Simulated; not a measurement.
# Pd2Si2La, PBE: a self-consistent calculation at fixed positions

Program: an electronic-structure code (development build), plane waves with its own PAW datasets. The cell matches entry 1539730 of the Crystallography Open Database, at 0.975 times its volume per atom.

## Input

Lengths are in Å, energies in eV and positions fractional. Keys for the starting density, mixing and convergence are left out.

```yaml
crystal:
  lattice:
    - [0.0, 4.242958, 0.0]
    - [4.242958, 0.0, 0.0]
    - [2.121479, 2.121479, -4.908306]
  atoms:
    - { symbol: Pd, position: [0.75, 0.25, 0.5] }
    - { symbol: Pd, position: [0.25, 0.75, 0.5] }
    - { symbol: Si, position: [0.375, 0.375, 0.25] }
    - { symbol: Si, position: [0.625, 0.625, 0.75] }
    - { symbol: La, position: [0.0, 0.0, 0.0] }
kpoints:
  mp_grid: { grid: [5, 5, 4], shift: [0.5, 0.5, 0.5] }
magnetization:
  spin_polarized: false
scf:
  occupations: { method: fermi_dirac }
  lower_state_search: "off"
hamiltonian:
  pseudopotentials: { kind: paw }
  xc: pbe
basis:
  ecutwfc: 420
```

## Result

- Free energy: -21472.0095 eV per cell, -4294.4019 eV per atom (its zero depends on the PAW datasets)
- Energy extrapolated to zero smearing: -21471.9638 eV per cell
- Valence electrons: 55
- k-points at the start of the run: 30
- Spin: not polarised

Electrons near each atom are the smooth valence density's integral over a sphere (radii in Å: Pd 1.40, Si 1.40, La 1.40). The spheres may overlap, only waves up to 11 Å⁻¹ are summed, and the values aren't ionic charges.

| Atom | Electrons |
|---|---|
| Pd 1 | 17.58 |
| Pd 2 | 17.58 |
| Si 3 | 3.67 |
| Si 4 | 3.67 |
| La 5 | 8.25 |

Long-wave Fourier components of the smooth valence density, as its integral over the cell times exp(-iG·r), in electrons:

| h k l | d, Å | Re | Im |
|---|---|---|---|
| 0 0 1 | 4.908 | -23.0 | 0.00 |
| 0 1 0 | 3.895 | 3.10 | 0.00 |
| 0 1 1 | 3.895 | 3.10 | 0.00 |
| 1 0 0 | 3.895 | 3.10 | 0.00 |
| 1 0 1 | 3.895 | 3.10 | 0.00 |
| 1 1 1 | 3.000 | -17.2 | 0.00 |
| 1 -1 0 | 3.000 | -17.2 | 0.00 |
| 0 1 2 | 2.591 | 3.85 | 0.00 |
| 0 1 -1 | 2.591 | 3.86 | 0.00 |
| 1 0 2 | 2.591 | 3.85 | 0.00 |
| 1 0 -1 | 2.591 | 3.86 | 0.00 |
| 1 1 0 | 2.560 | 23.0 | 0.00 |
| 1 1 2 | 2.560 | 23.0 | 0.00 |
| 1 -1 1 | 2.560 | 23.0 | 0.00 |

This state isn't known to be the ground state.
